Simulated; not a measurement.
# Rh2I2O2, r2SCAN: a self-consistent calculation at fixed positions

Program: an electronic-structure code (development build), plane waves with its own PAW datasets. The cell is a known structure type with other elements put in, then strained and with its atoms displaced. It was generated, and needn't be a real material.

## Input

Lengths are in Å, energies in eV and positions fractional. Keys for the starting density, mixing and convergence are left out.

```yaml
crystal:
  lattice:
    - [3.41288, 0.065699, 0.014498]
    - [0.065699, 3.680281, 0.019676]
    - [0.034528, 0.046859, 8.714935]
  atoms:
    - { symbol: Rh, position: [0.759533, 0.688363, 0.412971] }
    - { symbol: Rh, position: [0.165105, 0.284015, 0.629088] }
    - { symbol: I, position: [0.339536, 0.188237, 0.188222] }
    - { symbol: I, position: [0.747348, 0.788547, 0.820643] }
    - { symbol: O, position: [0.734468, 0.288535, 0.507504] }
    - { symbol: O, position: [0.201146, 0.696952, 0.506336] }
kpoints:
  mp_grid: { grid: [5, 5, 2], shift: [0.0, 0.5, 0.5] }
magnetization:
  spin_polarized: false
scf:
  occupations: { method: gaussian, width: 0.2036 }
  lower_state_search: "off"
hamiltonian:
  pseudopotentials: { kind: paw }
  xc: r2scan
basis:
  ecutwfc: 500
```

## Result

- Free energy: -29015.7311 eV per cell, -4835.9552 eV per atom (its zero depends on the PAW datasets)
- Energy extrapolated to zero smearing: -29015.6726 eV per cell
- Valence electrons: 80
- k-points at the start of the run: 25
- Spin: not polarised

Electrons near each atom are the smooth valence density's integral over a sphere (radii in Å: Rh 1.40, I 1.40, O 0.95). The spheres may overlap, only waves up to 11 Å⁻¹ are summed, and the values aren't ionic charges.

| Atom | Electrons |
|---|---|
| Rh 1 | 17.53 |
| Rh 2 | 16.80 |
| I 3 | 15.08 |
| I 4 | 15.11 |
| O 5 | 5.99 |
| O 6 | 5.95 |

Long-wave Fourier components of the smooth valence density, as its integral over the cell times exp(-iG·r), in electrons:

| h k l | d, Å | Re | Im |
|---|---|---|---|
| 0 0 1 | 8.714 | -23.3 | 3.39 |
| 0 0 2 | 4.357 | -1.71 | -1.50 |
| 0 1 0 | 3.678 | -2.70 | -0.21 |
| 1 0 0 | 3.411 | 1.51 | 3.48 |
| 0 1 1 | 3.401 | 5.34 | -1.59 |
| 0 1 -1 | 3.376 | 16.2 | 0.58 |
| 1 0 1 | 3.185 | -12.8 | 7.01 |
| 1 0 -1 | 3.168 | -2.37 | -10.8 |
| 0 0 3 | 2.905 | -18.5 | -0.85 |
| 0 1 2 | 2.825 | -39.5 | 3.32 |
| 0 1 -2 | 2.796 | 23.3 | 6.92 |
| 1 0 2 | 2.696 | -25.0 | 3.64 |
| 1 0 -2 | 2.676 | 33.4 | 5.86 |
| 1 1 0 | 2.549 | -27.4 | -0.70 |

This state isn't known to be the ground state.
